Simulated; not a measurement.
# B4Er2C4, PBE: a self-consistent calculation at fixed positions

Program: an electronic-structure code (development build), plane waves with its own PAW datasets. The cell is strained, with displaced atoms. It was generated, and needn't be a real material.

## Input

Lengths are in Å, energies in eV and positions fractional. Keys for the starting density, mixing and convergence are left out.

```yaml
crystal:
  lattice:
    - [5.131876, -0.031666, 0.026917]
    - [-0.031666, 5.185807, -0.096318]
    - [0.017698, -0.063331, 3.487255]
  atoms:
    - { symbol: B, position: [0.365335, 0.856688, 0.505867] }
    - { symbol: B, position: [0.133967, 0.367936, 0.507922] }
    - { symbol: B, position: [0.63991, 0.136964, 0.504972] }
    - { symbol: B, position: [0.862896, 0.645371, 0.501708] }
    - { symbol: Er, position: [0.005998, 0.002606, 0.975087] }
    - { symbol: Er, position: [0.482604, 0.501961, 0.991241] }
    - { symbol: C, position: [0.172507, 0.652479, 0.495688] }
    - { symbol: C, position: [0.332064, 0.166816, 0.483819] }
    - { symbol: C, position: [0.832126, 0.33891, 0.495148] }
    - { symbol: C, position: [0.664396, 0.821843, 0.504995] }
kpoints:
  mp_grid: { grid: [4, 4, 5], shift: [0.5, 0.5, 0.0] }
magnetization:
  spin_polarized: true
scf:
  occupations: { method: cold, width: 0.1203 }
hamiltonian:
  pseudopotentials: { kind: paw }
  xc: pbe
basis:
  ecutwfc: 420
```

## Result

- Free energy: -25804.7282 eV per cell, -2580.4728 eV per atom (its zero depends on the PAW datasets)
- Energy extrapolated to zero smearing: -25804.7168 eV per cell
- Valence electrons: 72
- k-points at the start of the run: 40
- Spin: collinear
- Total spin moment of the cell: about 5.1 μB

Electrons near each atom are the smooth valence density's integral over a sphere (radii in Å: B 1.15, Er 1.40, C 1.06). The spheres may overlap, only waves up to 11 Å⁻¹ are summed, and the values aren't ionic charges. The spin moments are the program's own, from other spheres that don't overlap.

| Atom | Electrons | Spin moment, μB |
|---|---|---|
| B 1 | 4.12 | 0.00 |
| B 2 | 4.30 | 0.00 |
| B 3 | 4.02 | 0.00 |
| B 4 | 4.22 | 0.00 |
| Er 5 | 20.18 | 2.55 |
| Er 6 | 20.21 | 2.56 |
| C 7 | 4.60 | 0.00 |
| C 8 | 4.44 | 0.01 |
| C 9 | 4.50 | 0.01 |
| C 10 | 4.56 | 0.01 |

Long-wave Fourier components of the smooth valence density, as its integral over the cell times exp(-iG·r), in electrons:

| h k l | d, Å | Re | Im |
|---|---|---|---|
| 0 1 0 | 5.183 | -0.63 | 0.10 |
| 1 0 0 | 5.131 | -0.01 | -2.75 |
| 1 -1 0 | 3.669 | 26.8 | 1.98 |
| 1 1 0 | 3.625 | 26.3 | 0.56 |
| 0 0 1 | 3.485 | 13.5 | 3.24 |
| 0 1 -1 | 2.943 | 0.54 | -1.65 |
| 1 0 1 | 2.897 | -0.09 | -0.62 |
| 1 0 -1 | 2.870 | 0.02 | -3.51 |
| 0 1 1 | 2.844 | 0.07 | 1.22 |
| 0 2 0 | 2.591 | 21.1 | -0.98 |
| 1 -1 1 | 2.570 | 29.1 | 3.77 |
| 2 0 0 | 2.566 | 20.4 | 1.85 |
| 1 1 -1 | 2.536 | 29.2 | -2.09 |
| 1 1 1 | 2.489 | 28.8 | 3.33 |

This state isn't known to be the ground state. An open f shell has many self-consistent states, and a run often ends in a higher one.
